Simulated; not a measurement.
# Ce2Si4Cr4C2, LDA: a self-consistent calculation at fixed positions

Program: an electronic-structure code (development build), plane waves with its own PAW datasets. The cell is strained, with displaced atoms. It was generated, and needn't be a real material.

## Input

Lengths are in Å, energies in eV and positions fractional. Keys for the starting density, mixing and convergence are left out.

```yaml
crystal:
  lattice:
    - [4.045837, 0.000178, -5.328822]
    - [3.4e-05, 4.045663, -0.00011]
    - [4.045747, -0.000111, 5.328754]
  atoms:
    - { symbol: Ce, position: [0.046103, 0.059477, 0.984813] }
    - { symbol: Ce, position: [0.482267, 0.943669, 0.466085] }
    - { symbol: Si, position: [0.079267, 0.445523, 0.348553] }
    - { symbol: Si, position: [0.596353, 0.451664, 0.855455] }
    - { symbol: Si, position: [0.381754, 0.557232, 0.163486] }
    - { symbol: Si, position: [0.90797, 0.540253, 0.663831] }
    - { symbol: Cr, position: [0.264222, 0.575613, 0.765268] }
    - { symbol: Cr, position: [0.7895, 0.516666, 0.243204] }
    - { symbol: Cr, position: [0.985502, 0.996948, 0.491135] }
    - { symbol: Cr, position: [0.496259, 0.044549, 0.994407] }
    - { symbol: C, position: [0.250949, 0.975385, 0.748958] }
    - { symbol: C, position: [0.770318, 0.975161, 0.276701] }
kpoints:
  mp_grid: { grid: [3, 5, 3], shift: [0.0, 0.5, 0.0] }
magnetization:
  spin_polarized: false
scf:
  occupations: { method: fermi_dirac }
  lower_state_search: "off"
hamiltonian:
  pseudopotentials: { kind: paw }
  xc: lda
basis:
  ecutwfc: 420
```

## Result

- Free energy: -29007.5446 eV per cell, -2417.2954 eV per atom (its zero depends on the PAW datasets)
- Energy extrapolated to zero smearing: -29007.3287 eV per cell
- Valence electrons: 104
- k-points at the start of the run: 23
- Spin: not polarised

Electrons near each atom are the smooth valence density's integral over a sphere (radii in Å: Ce 1.40, Si 1.40, Cr 1.40, C 1.06). The spheres may overlap, only waves up to 11 Å⁻¹ are summed, and the values aren't ionic charges.

| Atom | Electrons |
|---|---|
| Ce 1 | 9.51 |
| Ce 2 | 9.48 |
| Si 3 | 4.41 |
| Si 4 | 3.85 |
| Si 5 | 3.70 |
| Si 6 | 3.66 |
| Cr 7 | 14.68 |
| Cr 8 | 14.34 |
| Cr 9 | 14.51 |
| Cr 10 | 14.04 |
| C 11 | 4.23 |
| C 12 | 4.01 |

Long-wave Fourier components of the smooth valence density, as its integral over the cell times exp(-iG·r), in electrons:

| h k l | d, Å | Re | Im |
|---|---|---|---|
| 1 0 0 | 6.445 | 2.54 | -3.44 |
| 0 0 1 | 6.444 | 1.48 | -1.47 |
| 1 0 -1 | 5.329 | -38.3 | -1.10 |
| 1 0 1 | 4.046 | 11.3 | -6.70 |
| 0 1 0 | 4.046 | 11.9 | 4.16 |
| 1 1 0 | 3.426 | 1.88 | -3.37 |
| 0 1 -1 | 3.426 | 0.64 | -6.87 |
| 0 1 1 | 3.426 | -4.97 | -6.18 |
| 1 -1 0 | 3.426 | -4.93 | -1.05 |
| 2 0 -1 | 3.253 | -6.17 | -3.27 |
| 1 0 -2 | 3.253 | -3.92 | 0.23 |
| 2 0 0 | 3.222 | 7.52 | 8.05 |
| 1 1 -1 | 3.222 | 4.00 | -9.00 |
| 0 0 2 | 3.222 | 2.86 | 7.13 |

This state isn't known to be the ground state.
